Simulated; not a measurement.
# Te3Cd4, r2SCAN: a self-consistent calculation at fixed positions

Program: an electronic-structure code (development build), plane waves with its own PAW datasets. The cell is a crystal's, with a point defect. It was generated, and needn't be a real material.

## Input

Lengths are in Å, energies in eV and positions fractional. Keys for the starting density, mixing and convergence are left out.

```yaml
crystal:
  lattice:
    - [-3.168396, 6.278049, 3.176542]
    - [3.15203, -3.128853, 6.316374]
    - [3.159464, 3.134904, -0.000691]
  atoms:
    - { symbol: Te, position: [0.100479, 0.167929, 0.490231] }
    - { symbol: Te, position: [0.61472, 0.940825, 0.242304] }
    - { symbol: Te, position: [0.637733, 0.456602, 0.701295] }
    - { symbol: Cd, position: [0.979115, 0.009907, 0.005736] }
    - { symbol: Cd, position: [0.950531, 0.513101, 0.569955] }
    - { symbol: Cd, position: [0.454358, 0.75795, 0.71072] }
    - { symbol: Cd, position: [0.486773, 0.24987, 0.266595] }
kpoints:
  mp_grid: { grid: [3, 3, 4], shift: [0.0, 0.5, 0.5] }
magnetization:
  spin_polarized: false
scf:
  occupations: { method: fermi_dirac }
  lower_state_search: "off"
hamiltonian:
  pseudopotentials: { kind: paw }
  xc: r2scan
basis:
  ecutwfc: 500
```

## Result

- Free energy: -54055.7916 eV per cell, -7722.2559 eV per atom (its zero depends on the PAW datasets)
- Energy extrapolated to zero smearing: -54055.7826 eV per cell
- Valence electrons: 128
- k-points at the start of the run: 18
- Spin: not polarised

Electrons near each atom are the smooth valence density's integral over a sphere (radii in Å: Te 1.40, Cd 1.40). The spheres may overlap, only waves up to 11 Å⁻¹ are summed, and the values aren't ionic charges.

| Atom | Electrons |
|---|---|
| Te 1 | 14.27 |
| Te 2 | 14.34 |
| Te 3 | 14.40 |
| Cd 4 | 18.86 |
| Cd 5 | 18.86 |
| Cd 6 | 18.76 |
| Cd 7 | 18.72 |

Long-wave Fourier components of the smooth valence density, as its integral over the cell times exp(-iG·r), in electrons:

| h k l | d, Å | Re | Im |
|---|---|---|---|
| 0 1 0 | 7.611 | 7.66 | -10.8 |
| 1 0 0 | 7.298 | -8.75 | 13.2 |
| 1 -1 0 | 5.777 | 8.37 | 1.04 |
| 1 1 0 | 4.873 | 0.11 | -17.6 |
| 0 0 1 | 4.265 | -19.2 | 4.63 |
| 1 0 1 | 4.249 | -0.42 | 11.5 |
| 0 1 1 | 3.806 | 2.79 | -20.8 |
| 0 2 0 | 3.805 | 11.8 | 0.82 |
| 1 -1 1 | 3.785 | 10.4 | 1.55 |
| 2 0 0 | 3.649 | 57.1 | -9.02 |
| 0 1 -1 | 3.640 | 50.4 | 33.2 |
| 1 1 1 | 3.639 | 64.8 | 35.9 |
| 1 -2 0 | 3.635 | 54.8 | 50.1 |
| 2 -1 0 | 3.531 | 21.3 | -5.07 |

This state isn't known to be the ground state.
